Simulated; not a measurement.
# Ru2Zn6, PBE: a self-consistent calculation at fixed positions

Program: an electronic-structure code (development build), plane waves with its own PAW datasets. The cell is disordered. It was generated, and needn't be a real material.

## Input

Lengths are in Å, energies in eV and positions fractional. Keys for the starting density, mixing and convergence are left out.

```yaml
crystal:
  lattice:
    - [5.078486, 0.108892, 0.014625]
    - [-1.069877, 4.152958, 0.728446]
    - [0.337877, -1.189614, 5.155018]
  atoms:
    - { symbol: Ru, position: [0.01914, 0.013981, 0.16989] }
    - { symbol: Ru, position: [0.385772, 0.472954, 0.973643] }
    - { symbol: Zn, position: [0.149648, 0.597234, 0.408815] }
    - { symbol: Zn, position: [0.771751, 0.839507, 0.773266] }
    - { symbol: Zn, position: [0.637563, 0.628598, 0.363879] }
    - { symbol: Zn, position: [0.894164, 0.38519, 0.883201] }
    - { symbol: Zn, position: [0.634333, 0.142122, 0.48775] }
    - { symbol: Zn, position: [0.180506, 0.135947, 0.607364] }
kpoints:
  mp_grid: { grid: [4, 4, 4], shift: [0.5, 0.0, 0.5] }
magnetization:
  spin_polarized: false
scf:
  occupations: { method: fermi_dirac }
  lower_state_search: "off"
hamiltonian:
  pseudopotentials: { kind: paw }
  xc: pbe
basis:
  ecutwfc: 420
```

## Result

- Free energy: -31667.3073 eV per cell, -3958.4134 eV per atom (its zero depends on the PAW datasets)
- Energy extrapolated to zero smearing: -31667.2101 eV per cell
- Valence electrons: 104
- k-points at the start of the run: 32
- Spin: not polarised

Electrons near each atom are the smooth valence density's integral over a sphere (radii in Å: Ru 1.40, Zn 1.40). The spheres may overlap, only waves up to 11 Å⁻¹ are summed, and the values aren't ionic charges.

| Atom | Electrons |
|---|---|
| Ru 1 | 15.29 |
| Ru 2 | 15.16 |
| Zn 3 | 11.63 |
| Zn 4 | 11.92 |
| Zn 5 | 11.86 |
| Zn 6 | 11.77 |
| Zn 7 | 11.72 |
| Zn 8 | 11.86 |

Long-wave Fourier components of the smooth valence density, as the integral over the cell of the density times exp(-iG·r), in electrons:

| h k l | d, Å | Re | Im |
|---|---|---|---|
| 0 0 1 | 5.283 | -5.20 | -0.06 |
| 1 0 0 | 4.944 | 9.54 | 4.21 |
| 0 1 0 | 4.232 | -4.19 | -3.66 |
| 1 0 1 | 3.699 | -0.79 | -1.69 |
| 1 -1 0 | 3.638 | 20.2 | 9.34 |
| 1 0 -1 | 3.526 | 10.7 | -0.48 |
| 0 1 -1 | 3.395 | -16.8 | -2.89 |
| 0 1 1 | 3.218 | -2.07 | -0.64 |
| 1 -1 1 | 3.119 | 8.89 | 4.51 |
| 1 1 0 | 2.912 | 4.28 | 3.21 |
| 1 -1 -1 | 2.888 | 12.7 | 7.07 |
| 0 0 2 | 2.642 | 8.28 | 14.0 |
| 1 1 -1 | 2.560 | 7.78 | 11.3 |
| 1 1 1 | 2.540 | 9.75 | -17.0 |

This state isn't known to be the ground state.
